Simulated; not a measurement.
# Cr3Se2Pb2, RPBE +U: a self-consistent calculation at fixed positions

Program: an electronic-structure code (development build), plane waves with its own PAW datasets. The cell is a known structure type with other elements put in, at an estimated volume. It was generated, and needn't be a real material.

## Input

Lengths are in Å, energies in eV and positions fractional. Keys for the starting density, mixing and convergence are left out.

```yaml
crystal:
  lattice:
    - [2.819309, 4.883182, 0.0]
    - [-2.819309, 4.883182, 0.0]
    - [0.0, -3.255455, 4.780583]
  symmetry: { detect: false, time_reversal: true }
  atoms:
    - { symbol: Cr, position: [0.0, 0.0, 0.5], spin: 3.0 }
    - { symbol: Cr, position: [0.5, 0.0, 0.5], spin: 3.0 }
    - { symbol: Cr, position: [0.0, 0.5, 0.5], spin: 3.0 }
    - { symbol: Se, position: [0.2809, 0.2809, 0.8427] }
    - { symbol: Se, position: [0.7191, 0.7191, 0.1573] }
    - { symbol: Pb, position: [0.5, 0.5, 0.5] }
    - { symbol: Pb, position: [0.0, 0.0, 0.0] }
kpoints:
  mp_grid: { grid: [4, 4, 4], shift: [0.0, 0.0, 0.5] }
magnetization:
  spin_polarized: true
  magnetic_field: 96.51
scf:
  occupations: { method: fermi_dirac }
  lower_state_search: standard
hamiltonian:
  pseudopotentials: { kind: paw }
  xc: rpbe
  hubbard:
    projectors: all-electron-ortho-atomic
    sites: [{ species: Cr, l: d, u_eff: 1.25 }]
basis:
  ecutwfc: 420
```

## Result

- Free energy: -44936.7996 eV per cell, -6419.5428 eV per atom (its zero depends on the PAW datasets)
- Energy extrapolated to zero smearing: -44936.7424 eV per cell
- Valence electrons: 102
- k-points at the start of the run: 32
- Spin: collinear
- Total spin moment of the cell: about 3.0 μB

Electrons near each atom are the smooth valence density's integral over a sphere (radii in Å: Cr 1.40, Se 1.40, Pb 1.40). The spheres may overlap, only waves up to 11 Å⁻¹ are summed, and the values aren't ionic charges. The spin moments are the program's own, from other spheres that don't overlap.

| Atom | Electrons | Spin moment, μB |
|---|---|---|
| Cr 1 | 13.62 | 2.74 |
| Cr 2 | 13.63 | -2.77 |
| Cr 3 | 13.62 | 2.74 |
| Se 4 | 15.40 | -0.01 |
| Se 5 | 15.40 | -0.01 |
| Pb 6 | 12.19 | -0.04 |
| Pb 7 | 12.08 | -0.02 |

Long-wave Fourier components of the smooth valence density, as its integral over the cell times exp(-iG·r), in electrons:

| h k l | d, Å | Re | Im |
|---|---|---|---|
| 0 0 1 | 4.781 | -20.4 | 0.00 |
| 0 1 0 | 4.623 | 6.46 | 0.00 |
| 1 0 0 | 4.623 | 6.46 | 0.00 |
| 1 1 -1 | 4.623 | 6.46 | 0.00 |
| 0 1 -1 | 4.036 | -15.4 | 0.00 |
| 1 0 -1 | 4.036 | -15.4 | 0.00 |
| 1 1 0 | 4.036 | -15.4 | 0.00 |
| 0 1 1 | 2.890 | 20.4 | 0.00 |
| 1 0 1 | 2.890 | 20.4 | 0.00 |
| 1 1 -2 | 2.890 | 20.4 | 0.00 |
| 1 -1 0 | 2.819 | 25.8 | 0.00 |
| 1 2 -1 | 2.819 | 25.9 | 0.00 |
| 2 1 -1 | 2.819 | 25.8 | 0.00 |
| 0 1 -2 | 2.473 | -7.56 | 0.00 |

This state isn't known to be the ground state.
